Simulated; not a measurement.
# Nd2Ti2S2O5, r2SCAN: a self-consistent calculation at fixed positions

Program: an electronic-structure code (development build), plane waves with its own PAW datasets. The cell is disordered. It was generated, and needn't be a real material.

## Input

Lengths are in Å, energies in eV and positions fractional. Keys for the starting density, mixing and convergence are left out.

```yaml
crystal:
  lattice:
    - [5.141131, -0.096708, -0.216776]
    - [0.876491, 7.139819, -0.76839]
    - [-1.530263, -0.346965, 5.381826]
  atoms:
    - { symbol: Nd, position: [0.198988, 0.956282, 0.855012] }
    - { symbol: Nd, position: [0.026012, 0.458727, 0.693187] }
    - { symbol: Ti, position: [0.519598, 0.527698, 0.207805] }
    - { symbol: Ti, position: [0.598044, 0.938012, 0.432222] }
    - { symbol: S, position: [0.01491, 0.594511, 0.223797] }
    - { symbol: S, position: [0.804629, 0.255624, 0.984761] }
    - { symbol: O, position: [0.029738, 0.161355, 0.318032] }
    - { symbol: O, position: [0.552308, 0.654392, 0.848676] }
    - { symbol: O, position: [0.569117, 0.189095, 0.192882] }
    - { symbol: O, position: [0.495511, 0.447095, 0.597067] }
    - { symbol: O, position: [0.45779, 0.221083, 0.674099] }
kpoints:
  mp_grid: { grid: [4, 3, 4], shift: [0.0, 0.0, 0.0] }
magnetization:
  spin_polarized: false
scf:
  occupations: { method: gaussian, width: 0.0635 }
  lower_state_search: standard
hamiltonian:
  pseudopotentials: { kind: paw }
  xc: r2scan
basis:
  ecutwfc: 500
```

## Result

- Free energy: -24341.1600 eV per cell, -2212.8327 eV per atom (its zero depends on the PAW datasets)
- Energy extrapolated to zero smearing: -24341.1130 eV per cell
- Valence electrons: 94
- k-points at the start of the run: 26
- Spin: not polarised

Electrons near each atom are the smooth valence density's integral over a sphere (radii in Å: Nd 1.40, Ti 1.40, S 1.32, O 0.95). The spheres may overlap, only waves up to 11 Å⁻¹ are summed, and the values aren't ionic charges.

| Atom | Electrons |
|---|---|
| Nd 1 | 11.42 |
| Nd 2 | 11.43 |
| Ti 3 | 10.60 |
| Ti 4 | 10.41 |
| S 5 | 5.30 |
| S 6 | 5.28 |
| O 7 | 5.45 |
| O 8 | 5.44 |
| O 9 | 5.50 |
| O 10 | 5.45 |
| O 11 | 5.48 |

Long-wave Fourier components of the smooth valence density, as the integral over the cell of the density times exp(-iG·r), in electrons:

| h k l | d, Å | Re | Im |
|---|---|---|---|
| 0 1 0 | 7.085 | -7.65 | -9.10 |
| 0 0 1 | 5.247 | -2.55 | 2.45 |
| 1 0 0 | 4.884 | -13.6 | 0.62 |
| 0 1 -1 | 4.614 | 0.16 | 4.03 |
| 1 0 -1 | 4.266 | -6.93 | -9.65 |
| 1 1 0 | 4.117 | 2.41 | -6.02 |
| 1 1 -1 | 3.991 | 9.35 | -4.65 |
| 1 -1 0 | 3.932 | -0.96 | -1.19 |
| 0 1 1 | 3.907 | -1.67 | 0.84 |
| 0 2 0 | 3.543 | 16.7 | -3.25 |
| 1 -1 -1 | 3.390 | -6.44 | -5.35 |
| 0 2 -1 | 3.203 | 6.42 | -10.2 |
| 1 0 1 | 3.138 | 12.9 | 2.69 |
| 1 2 -1 | 3.009 | 14.1 | -19.2 |

This state isn't known to be the ground state. Spin polarisation was switched off, and a magnetic state may lie much lower.
